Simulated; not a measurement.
# C31, r2SCAN: a self-consistent calculation at fixed positions

Program: an electronic-structure code (development build), plane waves with its own PAW datasets. The cell is a crystal's, with a point defect. It was generated, and needn't be a real material.

## Input

Lengths are in Å, energies in eV and positions fractional. Keys for the starting density, mixing and convergence are left out.

```yaml
crystal:
  lattice:
    - [-3.5552364, 3.5552364, 3.5552364]
    - [3.5552364, -3.5552364, 3.5552364]
    - [3.5552364, 3.5552364, -3.5552364]
  atoms:
    - { symbol: C, position: [0.0, 0.25, 0.75] }
    - { symbol: C, position: [0.0, 0.5, 0.5] }
    - { symbol: C, position: [0.0, 0.75, 0.25] }
    - { symbol: C, position: [0.25, 0.0, 0.75] }
    - { symbol: C, position: [0.25, 0.25, 0.5] }
    - { symbol: C, position: [0.25, 0.5, 0.25] }
    - { symbol: C, position: [0.25, 0.75, 0.0] }
    - { symbol: C, position: [0.5, 0.0, 0.5] }
    - { symbol: C, position: [0.5, 0.25, 0.25] }
    - { symbol: C, position: [0.5, 0.5, 0.0] }
    - { symbol: C, position: [0.5, 0.75, 0.75] }
    - { symbol: C, position: [0.75, 0.0, 0.25] }
    - { symbol: C, position: [0.75, 0.25, 0.0] }
    - { symbol: C, position: [0.75, 0.5, 0.75] }
    - { symbol: C, position: [0.75, 0.75, 0.5] }
    - { symbol: C, position: [0.249384956, 0.249384956, 0.249384956], spin: 0.5 }
    - { symbol: C, position: [0.25, 0.5, 0.0] }
    - { symbol: C, position: [0.25, 0.75, 0.75] }
    - { symbol: C, position: [0.25, 0.0, 0.5] }
    - { symbol: C, position: [0.5, 0.25, 0.0] }
    - { symbol: C, position: [0.5, 0.5, 0.75] }
    - { symbol: C, position: [0.5, 0.75, 0.5] }
    - { symbol: C, position: [0.5, 0.0, 0.25] }
    - { symbol: C, position: [0.75, 0.25, 0.75] }
    - { symbol: C, position: [0.75, 0.5, 0.5] }
    - { symbol: C, position: [0.75, 0.75, 0.25] }
    - { symbol: C, position: [0.750615044, 0.0, 0.0], spin: 0.5 }
    - { symbol: C, position: [0.0, 0.25, 0.5] }
    - { symbol: C, position: [0.0, 0.5, 0.25] }
    - { symbol: C, position: [0.0, 0.750615044, 0.0], spin: 0.5 }
    - { symbol: C, position: [0.0, 0.0, 0.750615044], spin: 0.5 }
kpoints:
  mp_grid: { grid: [4, 4, 4], shift: [0.5, 0.5, 0.5] }
magnetization:
  spin_polarized: true
scf:
  occupations: { method: gaussian, width: 0.0131 }
hamiltonian:
  pseudopotentials: { kind: paw }
  xc: r2scan
basis:
  ecutwfc: 500
```

## Result

- Free energy: -7791.0152 eV per cell, -251.3231 eV per atom (its zero depends on the PAW datasets)
- Energy extrapolated to zero smearing: -7791.0147 eV per cell
- Valence electrons: 124
- k-points at the start of the run: 6
- Spin: collinear
- Total spin moment of the cell: about 2.0 μB

Electrons near each atom are the smooth valence density's integral over a sphere (radii in Å: C 1.06). The spheres may overlap, only waves up to 11 Å⁻¹ are summed, and the values aren't ionic charges. The spin moments are the program's own, from other spheres that don't overlap.

| Atom | Electrons | Spin moment, μB |
|---|---|---|
| C 1 | 4.73 | -0.01 |
| C 2 | 4.74 | 0.00 |
| C 3 | 4.73 | -0.01 |
| C 4 | 4.73 | -0.01 |
| C 5 | 4.73 | -0.01 |
| C 6 | 4.73 | -0.01 |
| C 7 | 4.73 | -0.01 |
| C 8 | 4.74 | 0.00 |
| C 9 | 4.73 | -0.01 |
| C 10 | 4.74 | 0.00 |
| C 11 | 4.73 | -0.01 |
| C 12 | 4.73 | -0.01 |
| C 13 | 4.73 | -0.01 |
| C 14 | 4.73 | -0.01 |
| C 15 | 4.73 | -0.01 |
| C 16 | 4.34 | 0.24 |
| C 17 | 4.73 | 0.01 |
| C 18 | 4.73 | 0.01 |
| C 19 | 4.73 | 0.01 |
| C 20 | 4.73 | 0.01 |
| C 21 | 4.73 | 0.01 |
| C 22 | 4.73 | 0.01 |
| C 23 | 4.73 | 0.01 |
| C 24 | 4.73 | 0.01 |
| C 25 | 4.73 | 0.01 |
| C 26 | 4.73 | 0.01 |
| C 27 | 4.34 | 0.24 |
| C 28 | 4.73 | 0.01 |
| C 29 | 4.73 | 0.01 |
| C 30 | 4.34 | 0.24 |
| C 31 | 4.34 | 0.24 |

Long-wave Fourier components of the smooth valence density, as its integral over the cell times exp(-iG·r), in electrons:

| h k l | d, Å | Re | Im |
|---|---|---|---|
| 0 0 1 | 5.028 | -3.14 | 0.00 |
| 0 1 0 | 5.028 | -3.14 | 0.00 |
| 0 1 -1 | 5.028 | -3.14 | 0.00 |
| 1 0 0 | 5.028 | -3.14 | 0.00 |
| 1 0 -1 | 5.028 | -3.14 | 0.00 |
| 1 -1 0 | 5.028 | -3.14 | 0.00 |
| 1 1 -1 | 3.555 | -2.58 | 0.00 |
| 1 -1 1 | 3.555 | -2.58 | 0.00 |
| 1 -1 -1 | 3.555 | -2.58 | 0.00 |
| 2 -1 -1 | 2.903 | -2.18 | 0.08 |
| 0 1 1 | 2.903 | -2.18 | -0.08 |
| 0 1 -2 | 2.903 | -2.18 | -0.08 |
| 0 2 -1 | 2.903 | -2.18 | 0.08 |
| 1 0 1 | 2.903 | -2.18 | -0.08 |

This state isn't known to be the ground state.
